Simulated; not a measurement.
# Cs2Ni2Cl6, r2SCAN: a self-consistent calculation at fixed positions

Program: an electronic-structure code (development build), plane waves with its own PAW datasets. The cell is a known structure type with other elements put in, at an estimated volume. It was generated, and needn't be a real material.

## Input

Lengths are in Å, energies in eV and positions fractional. Keys for the starting density, mixing and convergence are left out.

```yaml
crystal:
  lattice:
    - [7.112721, 0.0, 0.0]
    - [-3.556361, 6.159799, 0.0]
    - [0.0, 0.0, 5.936488]
  atoms:
    - { symbol: Cs, position: [0.3333, 0.6667, 0.75] }
    - { symbol: Cs, position: [0.6666, 0.3333, 0.25] }
    - { symbol: Ni, position: [0.0, 0.0, 0.0] }
    - { symbol: Ni, position: [0.0, 0.0, 0.5] }
    - { symbol: Cl, position: [0.15752, 0.31504, 0.25] }
    - { symbol: Cl, position: [0.84248, 0.15752, 0.75] }
    - { symbol: Cl, position: [0.68496, 0.84248, 0.25] }
    - { symbol: Cl, position: [0.84248, 0.68496, 0.75] }
    - { symbol: Cl, position: [0.15752, 0.84248, 0.25] }
    - { symbol: Cl, position: [0.31504, 0.15752, 0.75] }
kpoints:
  mp_grid: { grid: [3, 3, 3], shift: [0.0, 0.0, 0.5] }
magnetization:
  spin_polarized: false
scf:
  occupations: { method: fermi_dirac, width: 0.0391 }
  lower_state_search: "off"
hamiltonian:
  pseudopotentials: { kind: paw }
  xc: r2scan
basis:
  ecutwfc: 500
```

## Result

- Free energy: -29576.7947 eV per cell, -2957.6795 eV per atom (its zero depends on the PAW datasets)
- Energy extrapolated to zero smearing: -29576.7575 eV per cell
- Valence electrons: 96
- k-points at the start of the run: 8
- Spin: not polarised

Electrons near each atom are the smooth valence density's integral over a sphere (radii in Å: Cs 1.40, Ni 1.38, Cl 1.28). The spheres may overlap, only waves up to 11 Å⁻¹ are summed, and the values aren't ionic charges.

| Atom | Electrons |
|---|---|
| Cs 1 | 6.69 |
| Cs 2 | 6.69 |
| Ni 3 | 17.28 |
| Ni 4 | 17.28 |
| Cl 5 | 6.23 |
| Cl 6 | 6.23 |
| Cl 7 | 6.23 |
| Cl 8 | 6.23 |
| Cl 9 | 6.23 |
| Cl 10 | 6.23 |

Long-wave Fourier components of the smooth valence density, as its integral over the cell times exp(-iG·r), in electrons:

| h k l | d, Å | Re | Im |
|---|---|---|---|
| 0 1 0 | 6.160 | 34.8 | 0.00 |
| 1 0 0 | 6.160 | 34.8 | 0.00 |
| 1 -1 0 | 6.160 | 34.8 | 0.00 |
| 0 1 1 | 4.274 | -1.14 | 0.00 |
| 0 1 -1 | 4.274 | 1.14 | 0.00 |
| 1 0 1 | 4.274 | 1.14 | 0.00 |
| 1 0 -1 | 4.274 | -1.14 | 0.00 |
| 1 -1 1 | 4.274 | -1.14 | 0.00 |
| 1 -1 -1 | 4.274 | 1.14 | 0.00 |
| 1 1 0 | 3.556 | 28.4 | 0.00 |
| 1 -2 0 | 3.556 | 28.4 | 0.00 |
| 2 -1 0 | 3.556 | 28.4 | 0.01 |
| 0 2 0 | 3.080 | 13.4 | 0.00 |
| 2 0 0 | 3.080 | 13.4 | 0.00 |

This state isn't known to be the ground state.
